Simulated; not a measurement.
# SnTe, PBE: a self-consistent calculation at fixed positions

Program: an electronic-structure code (development build), plane waves with its own PAW datasets. The cell is a crystal's, with a point defect. It was generated, and needn't be a real material.

## Input

Lengths are in Å, energies in eV and positions fractional. Keys for the starting density, mixing and convergence are left out.

```yaml
crystal:
  lattice:
    - [0.006029, 3.156228, 3.166815]
    - [3.170872, -0.001233, 3.174077]
    - [3.166885, 3.159503, 0.002753]
  atoms:
    - { symbol: Sn, position: [0.489323, 0.524507, 0.484299] }
    - { symbol: Te, position: [0.960191, 0.002423, 0.141853] }
kpoints:
  mp_grid: { grid: [5, 5, 5], shift: [0.0, 0.5, 0.0] }
magnetization:
  spin_polarized: false
scf:
  occupations: { method: fermi_dirac }
  lower_state_search: "off"
hamiltonian:
  pseudopotentials: { kind: paw }
  xc: pbe
basis:
  ecutwfc: 420
```

## Result

- Free energy: -13004.3707 eV per cell, -6502.1854 eV per atom (its zero depends on the PAW datasets)
- Energy extrapolated to zero smearing: -13004.3688 eV per cell
- Valence electrons: 30
- k-points at the start of the run: 63
- Spin: not polarised

Electrons near each atom are the smooth valence density's integral over a sphere (radii in Å: Sn 1.40, Te 1.40). The spheres may overlap, only waves up to 11 Å⁻¹ are summed, and the values aren't ionic charges.

| Atom | Electrons |
|---|---|
| Sn 1 | 12.18 |
| Te 2 | 14.17 |

Long-wave Fourier components of the smooth valence density, as its integral over the cell times exp(-iG·r), in electrons:

| h k l | d, Å | Re | Im |
|---|---|---|---|
| 0 1 0 | 3.659 | 1.64 | 1.27 |
| 1 1 1 | 3.657 | -0.76 | -6.74 |
| 0 0 1 | 3.653 | -2.50 | -9.34 |
| 1 0 0 | 3.648 | 1.20 | 2.06 |
| 1 1 0 | 3.169 | 18.0 | 1.57 |
| 0 1 1 | 3.166 | 14.5 | -8.28 |
| 1 0 1 | 3.159 | 16.2 | -4.54 |
| 1 2 1 | 2.243 | 11.4 | -5.17 |
| 0 1 -1 | 2.239 | 10.2 | 3.80 |
| 1 1 2 | 2.237 | 6.11 | -6.21 |
| 1 0 -1 | 2.236 | 8.88 | 6.08 |
| 2 1 1 | 2.236 | 12.3 | -2.26 |
| 1 -1 0 | 2.235 | 12.5 | 3.12 |
| 1 2 0 | 1.913 | 0.68 | 2.38 |

This state isn't known to be the ground state.
